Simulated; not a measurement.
# Ba4As4Zn2, r2SCAN: a self-consistent calculation at fixed positions

Program: an electronic-structure code (development build), plane waves with its own PAW datasets. The cell is a slab in vacuum. It was generated, and needn't be a real material.

## Input

Lengths are in Å, energies in eV and positions fractional. Keys for the starting density, mixing and convergence are left out.

```yaml
crystal:
  lattice:
    - [6.755636, 0.0, 0.0]
    - [3.367934, 7.69207, 0.0]
    - [0.0, 0.0, 16.481086]
  atoms:
    - { symbol: Ba, position: [0.370785, 0.311862, 0.024023] }
    - { symbol: Ba, position: [0.396773, 0.157018, 0.360212] }
    - { symbol: Ba, position: [0.729813, 0.52936, 0.260895] }
    - { symbol: Ba, position: [0.059216, 0.862753, 0.135864] }
    - { symbol: As, position: [0.939628, 0.147335, 0.317964] }
    - { symbol: As, position: [0.849592, 0.29002, 0.068815] }
    - { symbol: As, position: [0.52142, 0.947638, 0.160085] }
    - { symbol: As, position: [0.256976, 0.483168, 0.232264] }
    - { symbol: Zn, position: [0.640829, 0.222951, 0.186043] }
    - { symbol: Zn, position: [0.150405, 0.209424, 0.192165] }
kpoints:
  mp_grid: { grid: [3, 3, 1], shift: [0.0, 0.0, 0.0] }
magnetization:
  spin_polarized: false
scf:
  occupations: { method: fermi_dirac }
  lower_state_search: "off"
hamiltonian:
  pseudopotentials: { kind: paw }
  xc: r2scan
basis:
  ecutwfc: 500
```

## Result

- Free energy: -49974.8131 eV per cell, -4997.4813 eV per atom (its zero depends on the PAW datasets)
- Energy extrapolated to zero smearing: -49974.8074 eV per cell
- Valence electrons: 124
- k-points at the start of the run: 5
- Spin: not polarised

Electrons near each atom are the smooth valence density's integral over a sphere (radii in Å: Ba 1.40, As 1.40, Zn 1.40). The spheres may overlap, only waves up to 11 Å⁻¹ are summed, and the values aren't ionic charges.

| Atom | Electrons |
|---|---|
| Ba 1 | 7.33 |
| Ba 2 | 7.35 |
| Ba 3 | 7.37 |
| Ba 4 | 7.32 |
| As 5 | 14.00 |
| As 6 | 13.98 |
| As 7 | 13.97 |
| As 8 | 14.02 |
| Zn 9 | 11.16 |
| Zn 10 | 11.17 |

Long-wave Fourier components of the smooth valence density, as the integral over the cell of the density times exp(-iG·r), in electrons:

| h k l | d, Å | Re | Im |
|---|---|---|---|
| 0 0 1 | 16.481 | 34.8 | -94.7 |
| 0 0 2 | 8.241 | -39.7 | -33.4 |
| 0 1 0 | 7.692 | 7.85 | -50.6 |
| 0 1 1 | 6.970 | -35.0 | -19.6 |
| 0 1 -1 | 6.970 | 32.8 | -5.79 |
| 1 0 0 | 6.188 | 1.43 | -0.84 |
| 1 1 0 | 6.183 | 2.86 | -1.94 |
| 1 0 1 | 5.793 | -5.11 | 1.80 |
| 1 0 -1 | 5.793 | -0.42 | 4.82 |
| 1 1 1 | 5.789 | -0.03 | 0.05 |
| 1 1 -1 | 5.789 | 2.92 | 1.99 |
| 0 1 2 | 5.623 | -3.89 | 2.28 |
| 0 1 -2 | 5.623 | 3.59 | 9.79 |
| 0 0 3 | 5.494 | -12.5 | 7.15 |

This state isn't known to be the ground state.
